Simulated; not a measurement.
# Fe2Ti2O6, r2SCAN: a self-consistent calculation at fixed positions

Program: an electronic-structure code (development build), plane waves with its own PAW datasets. The cell is disordered. It was generated, and needn't be a real material.

## Input

Lengths are in Å, energies in eV and positions fractional. Keys for the starting density, mixing and convergence are left out.

```yaml
crystal:
  lattice:
    - [5.156112, 0.454819, 0.221001]
    - [0.075751, 4.601801, -0.275292]
    - [-0.140253, 0.821019, 4.57711]
  atoms:
    - { symbol: Fe, position: [0.863549, 0.475792, 0.036532] }
    - { symbol: Fe, position: [0.404129, 0.502198, 0.261424] }
    - { symbol: Ti, position: [0.454883, 0.115401, 0.853295] }
    - { symbol: Ti, position: [0.128857, 0.0185, 0.375817] }
    - { symbol: O, position: [0.628933, 0.832275, 0.499411] }
    - { symbol: O, position: [0.73483, 0.272424, 0.481929] }
    - { symbol: O, position: [0.272354, 0.58993, 0.684972] }
    - { symbol: O, position: [0.89529, 0.578792, 0.49324] }
    - { symbol: O, position: [0.906061, 0.063576, 0.849547] }
    - { symbol: O, position: [0.152207, 0.7785, 0.962893] }
kpoints:
  mp_grid: { grid: [4, 4, 4], shift: [0.0, 0.5, 0.0] }
magnetization:
  spin_polarized: false
scf:
  occupations: { method: fermi_dirac, width: 0.0491 }
  lower_state_search: "off"
hamiltonian:
  pseudopotentials: { kind: paw }
  xc: r2scan
basis:
  ecutwfc: 500
```

## Result

- Free energy: -17373.4061 eV per cell, -1737.3406 eV per atom (its zero depends on the PAW datasets)
- Energy extrapolated to zero smearing: -17373.3531 eV per cell
- Valence electrons: 92
- k-points at the start of the run: 32
- Spin: not polarised

Electrons near each atom are the smooth valence density's integral over a sphere (radii in Å: Fe 1.40, Ti 1.40, O 0.95). The spheres may overlap, only waves up to 11 Å⁻¹ are summed, and the values aren't ionic charges.

| Atom | Electrons |
|---|---|
| Fe 1 | 15.33 |
| Fe 2 | 15.59 |
| Ti 3 | 10.57 |
| Ti 4 | 10.60 |
| O 5 | 5.45 |
| O 6 | 5.51 |
| O 7 | 5.54 |
| O 8 | 5.46 |
| O 9 | 5.52 |
| O 10 | 5.59 |

Long-wave Fourier components of the smooth valence density, as its integral over the cell times exp(-iG·r), in electrons:

| h k l | d, Å | Re | Im |
|---|---|---|---|
| 1 0 0 | 5.154 | 1.71 | -1.37 |
| 0 0 1 | 4.620 | 1.70 | -6.41 |
| 0 1 0 | 4.557 | -12.3 | -1.49 |
| 1 1 0 | 3.595 | 8.85 | -2.09 |
| 1 0 1 | 3.467 | 1.77 | 2.53 |
| 0 1 1 | 3.448 | -4.78 | 10.6 |
| 1 0 -1 | 3.413 | 8.68 | -0.38 |
| 1 -1 0 | 3.257 | -4.95 | -8.08 |
| 0 1 -1 | 3.073 | -6.04 | -17.2 |
| 1 1 1 | 2.988 | -10.5 | -10.5 |
| 1 -1 -1 | 2.757 | -11.0 | 3.94 |
| 1 1 -1 | 2.707 | 2.23 | 7.61 |
| 2 0 0 | 2.577 | 0.69 | 17.1 |
| 1 -1 1 | 2.576 | -9.99 | -21.6 |

This state isn't known to be the ground state.
